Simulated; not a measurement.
# Pr3Mg3Pt3, r2SCAN: a self-consistent calculation at fixed positions

Program: an electronic-structure code (development build), plane waves with its own PAW datasets. The cell is strained, with displaced atoms. It was generated, and needn't be a real material.

## Input

Lengths are in Å, energies in eV and positions fractional. Keys for the starting density, mixing and convergence are left out.

```yaml
crystal:
  lattice:
    - [7.803282, -0.00201, -0.085659]
    - [-3.903382, 6.554066, 0.000653]
    - [-0.046984, -0.026713, 4.203829]
  atoms:
    - { symbol: Pr, position: [0.570186, 0.984672, 0.989586] }
    - { symbol: Pr, position: [0.419929, 0.41596, 0.004131] }
    - { symbol: Pr, position: [0.975126, 0.594574, 0.918723] }
    - { symbol: Mg, position: [0.252345, 0.995295, 0.544929] }
    - { symbol: Mg, position: [0.747357, 0.736809, 0.495887] }
    - { symbol: Mg, position: [0.980434, 0.22545, 0.549793] }
    - { symbol: Pt, position: [0.000724, 0.962111, 0.033441] }
    - { symbol: Pt, position: [0.669968, 0.325128, 0.466532] }
    - { symbol: Pt, position: [0.361226, 0.675247, 0.512696] }
kpoints:
  mp_grid: { grid: [3, 3, 4], shift: [0.5, 0.0, 0.0] }
magnetization:
  spin_polarized: false
scf:
  occupations: { method: fermi_dirac }
  lower_state_search: standard
hamiltonian:
  pseudopotentials: { kind: paw }
  xc: r2scan
basis:
  ecutwfc: 500
```

## Result

- Free energy: -64239.0015 eV per cell, -7137.6668 eV per atom (its zero depends on the PAW datasets)
- Energy extrapolated to zero smearing: -64238.4884 eV per cell
- Valence electrons: 123
- k-points at the start of the run: 19
- Spin: not polarised

Electrons near each atom are the smooth valence density's integral over a sphere (radii in Å: Pr 1.40, Mg 1.40, Pt 1.40). The spheres may overlap, only waves up to 11 Å⁻¹ are summed, and the values aren't ionic charges.

| Atom | Electrons |
|---|---|
| Pr 1 | 10.40 |
| Pr 2 | 10.36 |
| Pr 3 | 10.45 |
| Mg 4 | 9.02 |
| Mg 5 | 9.09 |
| Mg 6 | 8.89 |
| Pt 7 | 17.01 |
| Pt 8 | 17.01 |
| Pt 9 | 17.00 |

Long-wave Fourier components of the smooth valence density, as its integral over the cell times exp(-iG·r), in electrons:

| h k l | d, Å | Re | Im |
|---|---|---|---|
| 1 -1 0 | 6.706 | 3.00 | -5.11 |
| 1 0 0 | 6.702 | -1.72 | 3.94 |
| 0 1 0 | 6.553 | 3.42 | 5.83 |
| 0 0 1 | 4.203 | -14.3 | 4.17 |
| 2 -1 0 | 3.901 | 23.5 | -7.93 |
| 1 -2 0 | 3.813 | 17.7 | -7.30 |
| 1 1 0 | 3.810 | 23.3 | -3.77 |
| 1 0 -1 | 3.602 | 8.82 | -5.29 |
| 1 -1 -1 | 3.581 | 14.8 | 0.23 |
| 0 1 -1 | 3.558 | 13.5 | 4.07 |
| 1 -1 1 | 3.541 | 10.9 | -9.19 |
| 1 0 1 | 3.520 | 17.3 | 1.45 |
| 0 1 1 | 3.517 | 9.09 | 1.10 |
| 2 -2 0 | 3.353 | 0.33 | -2.59 |

This state isn't known to be the ground state.
